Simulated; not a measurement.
# S6P2Tl2, a composed functional: a self-consistent calculation at fixed positions

Program: an electronic-structure code (development build), plane waves with its own PAW datasets. The cell is a slab in vacuum. It was generated, and needn't be a real material.

## Input

Lengths are in Å, energies in eV and positions fractional. Keys for the starting density, mixing and convergence are left out.

```yaml
crystal:
  lattice:
    - [6.923651, 0.0, 0.0]
    - [-2.375639, -6.562776, 0.0]
    - [0.0, 0.0, 18.259316]
  atoms:
    - { symbol: S, position: [0.567574, 0.074657, 0.202944] }
    - { symbol: S, position: [0.951725, 0.455857, 0.203837] }
    - { symbol: P, position: [0.856479, 0.160022, 0.154783] }
    - { symbol: P, position: [0.658265, 0.371979, 0.251809] }
    - { symbol: Tl, position: [0.803311, 0.674973, 0.055045] }
    - { symbol: Tl, position: [0.338783, 0.203133, 0.053222] }
    - { symbol: S, position: [0.022762, 0.000173, 0.192156] }
    - { symbol: S, position: [0.831154, 0.164178, 0.048338] }
    - { symbol: S, position: [0.489712, 0.528993, 0.210859] }
    - { symbol: S, position: [0.293623, 0.704781, 0.058705] }
kpoints:
  mp_grid: { grid: [3, 3, 1], shift: [0.5, 0.5, 0.0] }
magnetization:
  spin_polarized: false
scf:
  occupations: { method: fermi_dirac }
  lower_state_search: "off"
hamiltonian:
  pseudopotentials: { kind: paw }
  xc: { exchange: r2scan, correlation: pbesol }
basis:
  ecutwfc: 500
```

## Result

- Free energy: -29920.3833 eV per cell, -2992.0383 eV per atom (its zero depends on the PAW datasets)
- Energy extrapolated to zero smearing: -29920.2756 eV per cell
- Valence electrons: 72
- k-points at the start of the run: 5
- Spin: not polarised

Electrons near each atom are the smooth valence density's integral over a sphere (radii in Å: S 1.32, P 1.39, Tl 1.40). The spheres may overlap, only waves up to 11 Å⁻¹ are summed, and the values aren't ionic charges.

| Atom | Electrons |
|---|---|
| S 1 | 5.53 |
| S 2 | 5.51 |
| P 3 | 5.71 |
| P 4 | 5.04 |
| Tl 5 | 11.09 |
| Tl 6 | 11.09 |
| S 7 | 5.46 |
| S 8 | 5.51 |
| S 9 | 5.36 |
| S 10 | 4.93 |

Long-wave Fourier components of the smooth valence density, as its integral over the cell times exp(-iG·r), in electrons:

| h k l | d, Å | Re | Im |
|---|---|---|---|
| 0 0 1 | 18.259 | 44.6 | -43.7 |
| 0 0 2 | 9.130 | 3.04 | -38.2 |
| 0 1 0 | 6.563 | -1.52 | -8.92 |
| 1 0 0 | 6.510 | -0.66 | 9.29 |
| 0 1 1 | 6.176 | -6.44 | -1.10 |
| 0 1 -1 | 6.176 | 8.69 | -4.55 |
| 1 0 1 | 6.132 | 8.85 | 3.37 |
| 1 0 -1 | 6.132 | -7.06 | 2.28 |
| 0 0 3 | 6.086 | -2.09 | -11.8 |
| 1 -1 0 | 5.691 | 5.66 | -8.55 |
| 1 -1 1 | 5.433 | 3.11 | -7.04 |
| 1 -1 -1 | 5.433 | 9.93 | -5.41 |
| 0 1 2 | 5.329 | -1.36 | 3.02 |
| 0 1 -2 | 5.329 | 5.87 | 6.97 |

This state isn't known to be the ground state.
